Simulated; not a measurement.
# TaH6, r2SCAN: a self-consistent calculation at fixed positions

Program: an electronic-structure code (development build), plane waves with its own PAW datasets. The system is an isolated atom, molecule or cluster in a periodic box.

## Input

Lengths are in Å, energies in eV and positions fractional. Keys for the starting density, mixing and convergence are left out.

```yaml
crystal:
  lattice:
    - [13.328614, 0.0, 0.0]
    - [0.0, 13.328614, 0.0]
    - [0.0, 0.0, 13.328614]
  atoms:
    - { symbol: Ta, position: [0.5, 0.5, 0.5] }
    - { symbol: H, position: [0.648004051, 0.5, 0.5] }
    - { symbol: H, position: [0.5, 0.648004051, 0.5] }
    - { symbol: H, position: [0.351995949, 0.5, 0.5] }
    - { symbol: H, position: [0.5, 0.351995949, 0.5] }
    - { symbol: H, position: [0.5, 0.5, 0.648004051] }
    - { symbol: H, position: [0.5, 0.5, 0.351995949] }
kpoints:
  mp_grid: { grid: [1, 1, 1], shift: [0.0, 0.0, 0.0] }
magnetization:
  spin_polarized: true
scf:
  occupations: { method: fermi_dirac }
hamiltonian:
  pseudopotentials: { kind: paw }
  xc: r2scan
basis:
  ecutwfc: 500
```

## Result

- Free energy: -10031.2138 eV per cell, -1433.0305 eV per atom (its zero depends on the PAW datasets)
- Energy extrapolated to zero smearing: -10031.1178 eV per cell
- Valence electrons: 19
- k-points at the start of the run: 1
- Spin: collinear
- Total spin moment of the cell: about -1.0 μB

Electrons near each atom are the smooth valence density's integral over a sphere (radii in Å: Ta 1.40, H 0.66). The spheres may overlap, only waves up to 11 Å⁻¹ are summed, and the values aren't ionic charges. The spin moments are the program's own, from other spheres that don't overlap.

| Atom | Electrons | Spin moment, μB |
|---|---|---|
| Ta 1 | 10.57 | 0.03 |
| H 2 | 0.61 | -0.12 |
| H 3 | 0.61 | -0.12 |
| H 4 | 0.61 | -0.12 |
| H 5 | 0.61 | -0.12 |
| H 6 | 0.61 | -0.12 |
| H 7 | 0.61 | -0.12 |

Long-wave Fourier components of the smooth valence density, as its integral over the cell times exp(-iG·r), in electrons:

| h k l | d, Å | Re | Im |
|---|---|---|---|
| 0 0 1 | 13.329 | -17.5 | 0.00 |
| 0 1 0 | 13.329 | -17.5 | 0.00 |
| 1 0 0 | 13.329 | -17.5 | 0.00 |
| 0 1 1 | 9.425 | 16.0 | 0.00 |
| 0 1 -1 | 9.425 | 16.0 | 0.00 |
| 1 0 1 | 9.425 | 16.0 | 0.00 |
| 1 0 -1 | 9.425 | 16.0 | 0.00 |
| 1 1 0 | 9.425 | 16.0 | 0.00 |
| 1 -1 0 | 9.425 | 16.0 | 0.00 |
| 1 1 1 | 7.695 | -14.6 | 0.00 |
| 1 1 -1 | 7.695 | -14.6 | 0.00 |
| 1 -1 1 | 7.695 | -14.6 | 0.00 |
| 1 -1 -1 | 7.695 | -14.6 | 0.00 |
| 0 0 2 | 6.664 | 13.9 | 0.00 |

This state isn't known to be the ground state.
